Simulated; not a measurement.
# OH2, PBE: a self-consistent calculation at fixed positions

Program: an electronic-structure code (development build), plane waves with its own PAW datasets. The system is an isolated atom, molecule or cluster in a periodic box.

## Input

Lengths are in Å, energies in eV and positions fractional. Keys for the starting density, mixing and convergence are left out.

```yaml
crystal:
  lattice:
    - [12.270648, 0.0, 0.0]
    - [0.0, 11.911025, 0.0]
    - [0.0, 0.0, 12.978144]
  atoms:
    - { symbol: O, position: [0.469080521, 0.506961377, 0.509030969] }
    - { symbol: H, position: [0.530919479, 0.516756798, 0.556491125] }
    - { symbol: H, position: [0.504530276, 0.483243202, 0.443508875] }
kpoints:
  mp_grid: { grid: [1, 1, 1], shift: [0.0, 0.0, 0.0] }
magnetization:
  spin_polarized: false
scf:
  occupations: { method: fermi_dirac }
  lower_state_search: "off"
hamiltonian:
  pseudopotentials: { kind: paw }
  xc: pbe
basis:
  ecutwfc: 420
```

## Result

- Free energy: -599.2013 eV per cell, -199.7338 eV per atom (its zero depends on the PAW datasets)
- Energy extrapolated to zero smearing: -599.2013 eV per cell
- Valence electrons: 8
- k-points at the start of the run: 1
- Spin: not polarised

Electrons near each atom are the smooth valence density's integral over a sphere (radii in Å: O 0.95, H 0.66). The spheres may overlap, only waves up to 11 Å⁻¹ are summed, and the values aren't ionic charges.

| Atom | Electrons |
|---|---|
| O 1 | 5.91 |
| H 2 | 1.01 |
| H 3 | 0.98 |

Long-wave Fourier components of the smooth valence density, as its integral over the cell times exp(-iG·r), in electrons:

| h k l | d, Å | Re | Im |
|---|---|---|---|
| 0 0 1 | 12.978 | -7.75 | 0.37 |
| 1 0 0 | 12.271 | -7.67 | -1.10 |
| 0 1 0 | 11.911 | -7.77 | 0.28 |
| 1 0 1 | 8.916 | 7.47 | 0.73 |
| 1 0 -1 | 8.916 | 7.40 | 1.43 |
| 0 1 1 | 8.775 | 7.48 | -0.63 |
| 0 1 -1 | 8.775 | 7.57 | 0.08 |
| 1 1 0 | 8.547 | 7.49 | 0.80 |
| 1 -1 0 | 8.547 | 7.41 | 1.33 |
| 1 1 1 | 7.138 | -7.26 | -0.45 |
| 1 1 -1 | 7.138 | -7.27 | -1.12 |
| 1 -1 1 | 7.138 | -7.27 | -0.97 |
| 1 -1 -1 | 7.138 | -7.10 | -1.65 |
| 0 0 2 | 6.489 | 7.06 | -0.69 |

This state isn't known to be the ground state.
